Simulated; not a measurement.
# NiCa2N2, a composed functional: a self-consistent calculation at fixed positions

Program: an electronic-structure code (development build), plane waves with its own PAW datasets. The cell is a slab in vacuum. It was generated, and needn't be a real material.

## Input

Lengths are in Å, energies in eV and positions fractional. Keys for the starting density, mixing and convergence are left out.

```yaml
crystal:
  lattice:
    - [6.722725, 0.0, 0.0]
    - [1.040928, -3.508243, 0.0]
    - [0.0, 0.0, 19.18864829]
  atoms:
    - { symbol: Ni, position: [0.07422, 0.957832, 0.49866735] }
    - { symbol: Ca, position: [0.424591, 0.289267, 0.55702977] }
    - { symbol: Ca, position: [0.683414, 0.635099, 0.44297023] }
    - { symbol: "N", position: [0.792258, 0.109531, 0.52345432] }
    - { symbol: "N", position: [0.299202, 0.85795, 0.47497727] }
kpoints:
  mp_grid: { grid: [3, 5, 1], shift: [0.5, 0.5, 0.0] }
magnetization:
  spin_polarized: false
scf:
  occupations: { method: fermi_dirac, width: 0.0946 }
  lower_state_search: "off"
hamiltonian:
  pseudopotentials: { kind: paw }
  xc: { exchange: b88, correlation: vwn5 }
efield:
  axis: 3
  dipole_correction: true
basis:
  ecutwfc: 420
```

## Result

- Free energy: -10347.8088 eV per cell, -2069.5618 eV per atom (its zero depends on the PAW datasets)
- Energy extrapolated to zero smearing: -10347.7296 eV per cell
- Valence electrons: 48
- k-points at the start of the run: 8
- Spin: not polarised

Electrons near each atom are the smooth valence density's integral over a sphere (radii in Å: Ni 1.38, Ca 1.40, N 1.02). The spheres may overlap, only waves up to 11 Å⁻¹ are summed, and the values aren't ionic charges.

| Atom | Electrons |
|---|---|
| Ni 1 | 18.82 |
| Ca 2 | 8.48 |
| Ca 3 | 8.48 |
| N 4 | 4.68 |
| N 5 | 5.13 |

Long-wave Fourier components of the smooth valence density, as its integral over the cell times exp(-iG·r), in electrons:

| h k l | d, Å | Re | Im |
|---|---|---|---|
| 0 0 1 | 19.189 | -46.1 | -0.18 |
| 0 0 2 | 9.594 | 40.9 | 0.36 |
| 1 0 0 | 6.445 | 4.11 | -3.65 |
| 0 0 3 | 6.396 | -33.6 | -0.51 |
| 1 0 1 | 6.110 | -2.46 | 2.84 |
| 1 0 -1 | 6.110 | -7.09 | 4.90 |
| 1 0 2 | 5.350 | 2.56 | -2.59 |
| 1 0 -2 | 5.350 | 10.6 | -6.28 |
| 0 0 4 | 4.797 | 25.6 | 0.65 |
| 1 0 3 | 4.540 | -4.36 | 2.93 |
| 1 0 -3 | 4.540 | -13.9 | 7.53 |
| 1 0 4 | 3.848 | 7.39 | -3.72 |
| 1 0 -4 | 3.848 | 16.2 | -8.38 |
| 0 0 5 | 3.838 | -17.9 | -0.75 |

This state isn't known to be the ground state.
